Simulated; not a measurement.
# CdTiO3, PBE: a self-consistent calculation at fixed positions

Program: an electronic-structure code (development build), plane waves with its own PAW datasets. The cell is disordered. It was generated, and needn't be a real material.

## Input

Lengths are in Å, energies in eV and positions fractional. Keys for the starting density, mixing and convergence are left out.

```yaml
crystal:
  lattice:
    - [3.950162, 0.850304, -0.263349]
    - [-0.150468, 3.698947, 0.476096]
    - [0.300645, -0.279858, 4.014357]
  atoms:
    - { symbol: Cd, position: [0.769091, 0.240627, 0.393252] }
    - { symbol: Ti, position: [0.996067, 0.718687, 0.916092] }
    - { symbol: O, position: [0.297743, 0.686009, 0.41979] }
    - { symbol: O, position: [0.309301, 0.099055, 0.626799] }
    - { symbol: O, position: [0.542232, 0.39926, 0.880934] }
kpoints:
  mp_grid: { grid: [5, 5, 5], shift: [0.5, 0.0, 0.5] }
magnetization:
  spin_polarized: false
scf:
  occupations: { method: fermi_dirac }
  lower_state_search: "off"
hamiltonian:
  pseudopotentials: { kind: paw }
  xc: pbe
basis:
  ecutwfc: 420
```

## Result

- Free energy: -12450.0524 eV per cell, -2490.0105 eV per atom (its zero depends on the PAW datasets)
- Energy extrapolated to zero smearing: -12449.9889 eV per cell
- Valence electrons: 50
- k-points at the start of the run: 63
- Spin: not polarised

Electrons near each atom are the smooth valence density's integral over a sphere (radii in Å: Cd 1.40, Ti 1.40, O 0.95). The spheres may overlap, only waves up to 11 Å⁻¹ are summed, and the values aren't ionic charges.

| Atom | Electrons |
|---|---|
| Cd 1 | 18.93 |
| Ti 2 | 10.59 |
| O 3 | 5.46 |
| O 4 | 5.46 |
| O 5 | 5.53 |

Long-wave Fourier components of the smooth valence density, as the integral over the cell of the density times exp(-iG·r), in electrons:

| h k l | d, Å | Re | Im |
|---|---|---|---|
| 0 0 1 | 4.029 | -9.00 | -0.85 |
| 1 0 0 | 3.996 | 2.34 | 7.56 |
| 0 1 0 | 3.678 | -2.65 | -8.21 |
| 1 1 0 | 2.954 | 16.6 | 5.77 |
| 1 0 -1 | 2.860 | -4.15 | -2.06 |
| 1 0 1 | 2.815 | 11.7 | -3.65 |
| 0 1 1 | 2.797 | -11.2 | 12.1 |
| 0 1 -1 | 2.642 | 0.88 | 12.0 |
| 1 -1 0 | 2.512 | -12.2 | -8.21 |
| 1 1 1 | 2.422 | -11.1 | -1.76 |
| 1 1 -1 | 2.344 | -5.70 | 16.4 |
| 1 -1 -1 | 2.180 | 1.30 | -16.6 |
| 1 -1 1 | 2.087 | 18.1 | 1.28 |
| 0 0 2 | 2.014 | 6.20 | 15.9 |

This state isn't known to be the ground state.
